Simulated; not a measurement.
# Ni2Mn2, PBE with spin-orbit coupling: a self-consistent calculation at fixed positions

Program: an electronic-structure code (development build), plane waves with its own PAW datasets. The cell is strained, with displaced atoms. It was generated, and needn't be a real material.

## Input

Lengths are in Å, energies in eV and positions fractional. Keys for the starting density, mixing and convergence are left out.

```yaml
crystal:
  lattice:
    - [2.549422, 0.045814, -3.627952]
    - [0.021206, 2.677522, -0.018403]
    - [2.585736, -0.003402, 3.655109]
  atoms:
    - { symbol: Ni, position: [0.038828, 0.605615, 0.53001], spin: 2, spin_axis: [0.57492, 0.01033, -0.81814] }
    - { symbol: Ni, position: [0.509721, 0.541809, 0.975014], spin: 2, spin_axis: [0.57492, 0.01033, -0.81814] }
    - { symbol: Mn, position: [0.03973, 0.98561, 0.978181], spin: 4.5, spin_axis: [0.57492, 0.01033, -0.81814] }
    - { symbol: Mn, position: [0.452696, 0.076736, 0.442721], spin: 4.5, spin_axis: [0.57492, 0.01033, -0.81814] }
kpoints:
  mp_grid: { grid: [4, 7, 4], shift: [0.0, 0.0, 0.5] }
magnetization:
  noncollinear: true
  spin_orbit: true
scf:
  occupations: { method: fermi_dirac }
hamiltonian:
  pseudopotentials: { kind: paw_fr }
  xc: pbe
basis:
  ecutwfc: 420
```

## Result

- Free energy: -19477.3767 eV per cell, -4869.3442 eV per atom (its zero depends on the PAW datasets)
- Energy extrapolated to zero smearing: -19477.3064 eV per cell
- Valence electrons: 66
- k-points at the start of the run: 112
- Spin: spinor wavefunctions
- Total spin moment of the cell: about (-0.1, 0.0, 0.0) μB

Electrons near each atom are the smooth valence density's integral over a sphere (radii in Å: Ni 1.38, Mn 1.40). The spheres may overlap, only waves up to 11 Å⁻¹ are summed, and the values aren't ionic charges. The spin moments are the program's own, under a smooth weight round each atom that overlaps its neighbours', so an atom can show some of a neighbour's spin and they needn't add up to the total.

| Atom | Electrons | Spin moment (x, y, z), μB |
|---|---|---|
| Ni 1 | 17.91 | -0.01, 0.00, 0.00 |
| Ni 2 | 17.81 | 0.06, -0.01, -0.01 |
| Mn 3 | 14.73 | 2.66, -0.56, -0.29 |
| Mn 4 | 14.63 | -2.76, 0.58, 0.29 |

Long-wave Fourier components of the smooth valence density, as the integral over the cell of the density times exp(-iG·r), in electrons:

| h k l | d, Å | Re | Im |
|---|---|---|---|
| 0 0 1 | 4.217 | 0.77 | 2.67 |
| 1 0 0 | 4.176 | -0.27 | -9.42 |
| 1 0 -1 | 3.641 | -7.01 | -1.07 |
| 0 1 0 | 2.677 | -4.39 | 7.65 |
| 1 0 1 | 2.567 | -7.16 | 8.71 |
| 1 1 0 | 2.276 | 3.90 | 5.60 |
| 0 1 1 | 2.266 | -4.04 | -4.58 |
| 0 1 -1 | 2.255 | 2.54 | 5.33 |
| 1 -1 0 | 2.232 | 2.68 | -11.0 |
| 1 0 -2 | 2.203 | 0.30 | 4.87 |
| 2 0 -1 | 2.186 | -1.31 | -6.55 |
| 1 1 -1 | 2.171 | 32.9 | -19.0 |
| 1 -1 -1 | 2.143 | 34.4 | 6.38 |
| 0 0 2 | 2.108 | 33.9 | 6.66 |

This state isn't known to be the ground state.
